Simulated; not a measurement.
# LuAl8Fe4, PBE: a self-consistent calculation at fixed positions

Program: an electronic-structure code (development build), plane waves with its own PAW datasets. The cell is strained, with displaced atoms. It was generated, and needn't be a real material.

## Input

Lengths are in Å, energies in eV and positions fractional. Keys for the starting density, mixing and convergence are left out.

```yaml
crystal:
  lattice:
    - [0.055043, -0.007564, 4.800293]
    - [4.283165, -4.26901, 2.454298]
    - [4.181294, 4.222183, -2.359081]
  atoms:
    - { symbol: Lu, position: [0.986815, 0.001012, 6.0e-06] }
    - { symbol: Al, position: [0.497242, 0.782532, 0.774803] }
    - { symbol: Al, position: [0.284059, 0.217729, 0.784303] }
    - { symbol: Al, position: [0.496001, 0.219122, 0.216929] }
    - { symbol: Al, position: [0.727152, 0.78049, 0.221882] }
    - { symbol: Al, position: [0.989554, 0.336833, 0.336254] }
    - { symbol: Al, position: [0.341512, 0.661052, 0.340631] }
    - { symbol: Al, position: [0.999456, 0.654916, 0.665973] }
    - { symbol: Al, position: [0.664706, 0.339325, 0.66589] }
    - { symbol: Fe, position: [0.506557, 0.003305, 0.498349] }
    - { symbol: Fe, position: [0.503277, 0.496912, 0.000417] }
    - { symbol: Fe, position: [0.000661, 0.000575, 0.50727] }
    - { symbol: Fe, position: [0.999185, 0.498334, 0.996878] }
kpoints:
  mp_grid: { grid: [4, 3, 3], shift: [0.5, 0.0, 0.0] }
magnetization:
  spin_polarized: false
scf:
  occupations: { method: fermi_dirac, width: 0.0151 }
  lower_state_search: "off"
hamiltonian:
  pseudopotentials: { kind: paw }
  xc: pbe
basis:
  ecutwfc: 420
```

## Result

- Free energy: -36958.5682 eV per cell, -2842.9668 eV per atom (its zero depends on the PAW datasets)
- Energy extrapolated to zero smearing: -36958.5581 eV per cell
- Valence electrons: 113
- k-points at the start of the run: 18
- Spin: not polarised

Electrons near each atom are the smooth valence density's integral over a sphere (radii in Å: Lu 1.40, Al 1.40, Fe 1.40). The spheres may overlap, only waves up to 11 Å⁻¹ are summed, and the values aren't ionic charges.

| Atom | Electrons |
|---|---|
| Lu 1 | 23.08 |
| Al 2 | 2.70 |
| Al 3 | 2.73 |
| Al 4 | 2.71 |
| Al 5 | 2.68 |
| Al 6 | 2.50 |
| Al 7 | 2.49 |
| Al 8 | 2.51 |
| Al 9 | 2.54 |
| Fe 10 | 16.31 |
| Fe 11 | 16.31 |
| Fe 12 | 16.30 |
| Fe 13 | 16.34 |

Long-wave Fourier components of the smooth valence density, as its integral over the cell times exp(-iG·r), in electrons:

| h k l | d, Å | Re | Im |
|---|---|---|---|
| 0 1 0 | 6.024 | 19.6 | -1.00 |
| 0 0 1 | 5.958 | 19.7 | 0.83 |
| 0 1 -1 | 4.242 | -31.9 | -0.54 |
| 0 1 1 | 4.231 | -31.8 | -0.14 |
| 1 1 0 | 4.216 | 18.3 | 1.98 |
| 1 1 -1 | 4.182 | 18.1 | 0.38 |
| 1 0 0 | 4.172 | 18.2 | 2.59 |
| 1 0 -1 | 4.135 | 18.1 | 0.46 |
| 1 2 0 | 3.013 | 16.9 | 2.11 |
| 0 2 0 | 3.012 | 60.3 | -0.11 |
| 1 2 -1 | 3.002 | 16.8 | -0.49 |
| 1 1 1 | 2.992 | 16.9 | 0.95 |
| 0 0 2 | 2.979 | 59.8 | -0.40 |
| 1 0 1 | 2.978 | 16.9 | 2.15 |

This state isn't known to be the ground state.
